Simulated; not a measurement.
# Ta6Al2C4, PBE: a self-consistent calculation at fixed positions

Program: an electronic-structure code (development build), plane waves with its own PAW datasets. The cell is strained, with displaced atoms. It was generated, and needn't be a real material.

## Input

Lengths are in Å, energies in eV and positions fractional. Keys for the starting density, mixing and convergence are left out.

```yaml
crystal:
  lattice:
    - [1.538767, 2.705914, 0.009152]
    - [-1.517069, 2.693386, -0.056889]
    - [0.408972, -0.170677, 19.003691]
  atoms:
    - { symbol: Ta, position: [0.33324, 0.319633, 0.134553] }
    - { symbol: Ta, position: [0.690852, 0.649222, 0.631169] }
    - { symbol: Ta, position: [0.32155, 0.316848, 0.364697] }
    - { symbol: Ta, position: [0.690145, 0.659739, 0.862638] }
    - { symbol: Ta, position: [0.980935, 0.997759, 0.506254] }
    - { symbol: Ta, position: [0.048339, 0.979255, 0.99835] }
    - { symbol: Al, position: [0.968838, 0.058435, 0.757248] }
    - { symbol: Al, position: [0.982676, 0.035329, 0.250515] }
    - { symbol: C, position: [0.646702, 0.639592, 0.073422] }
    - { symbol: C, position: [0.359515, 0.299162, 0.578624] }
    - { symbol: C, position: [0.726956, 0.618411, 0.428052] }
    - { symbol: C, position: [0.276532, 0.337392, 0.929521] }
kpoints:
  mp_grid: { grid: [7, 7, 1], shift: [0.0, 0.5, 0.5] }
magnetization:
  spin_polarized: false
scf:
  occupations: { method: fermi_dirac }
  lower_state_search: "off"
hamiltonian:
  pseudopotentials: { kind: paw }
  xc: pbe
basis:
  ecutwfc: 420
```

## Result

- Free energy: -61676.9354 eV per cell, -5139.7446 eV per atom (its zero depends on the PAW datasets)
- Energy extrapolated to zero smearing: -61676.8902 eV per cell
- Valence electrons: 100
- k-points at the start of the run: 25
- Spin: not polarised

Electrons near each atom are the smooth valence density's integral over a sphere (radii in Å: Ta 1.40, Al 1.40, C 1.06). The spheres may overlap, only waves up to 11 Å⁻¹ are summed, and the values aren't ionic charges.

| Atom | Electrons |
|---|---|
| Ta 1 | 11.60 |
| Ta 2 | 11.82 |
| Ta 3 | 11.59 |
| Ta 4 | 11.63 |
| Ta 5 | 11.58 |
| Ta 6 | 11.68 |
| Al 7 | 2.31 |
| Al 8 | 2.28 |
| C 9 | 4.16 |
| C 10 | 4.34 |
| C 11 | 4.11 |
| C 12 | 4.19 |

Long-wave Fourier components of the smooth valence density, as the integral over the cell of the density times exp(-iG·r), in electrons:

| h k l | d, Å | Re | Im |
|---|---|---|---|
| 0 0 1 | 18.988 | -0.12 | 0.64 |
| 0 0 2 | 9.494 | 22.2 | -0.83 |
| 0 0 3 | 6.329 | -0.43 | 1.89 |
| 0 0 4 | 4.747 | -18.8 | -2.88 |
| 0 0 5 | 3.798 | 2.10 | 1.99 |
| 0 0 6 | 3.165 | 13.0 | 0.53 |
| 0 0 7 | 2.713 | 0.51 | 1.41 |
| 1 1 0 | 2.699 | -5.99 | -1.42 |
| 1 1 -1 | 2.679 | -10.3 | -2.06 |
| 1 0 0 | 2.668 | -1.03 | -0.32 |
| 1 1 1 | 2.666 | 10.9 | -1.68 |
| 1 0 1 | 2.652 | -12.4 | -2.20 |
| 0 1 0 | 2.648 | -3.92 | -1.09 |
| 0 1 -1 | 2.639 | 11.3 | 1.47 |

This state isn't known to be the ground state.
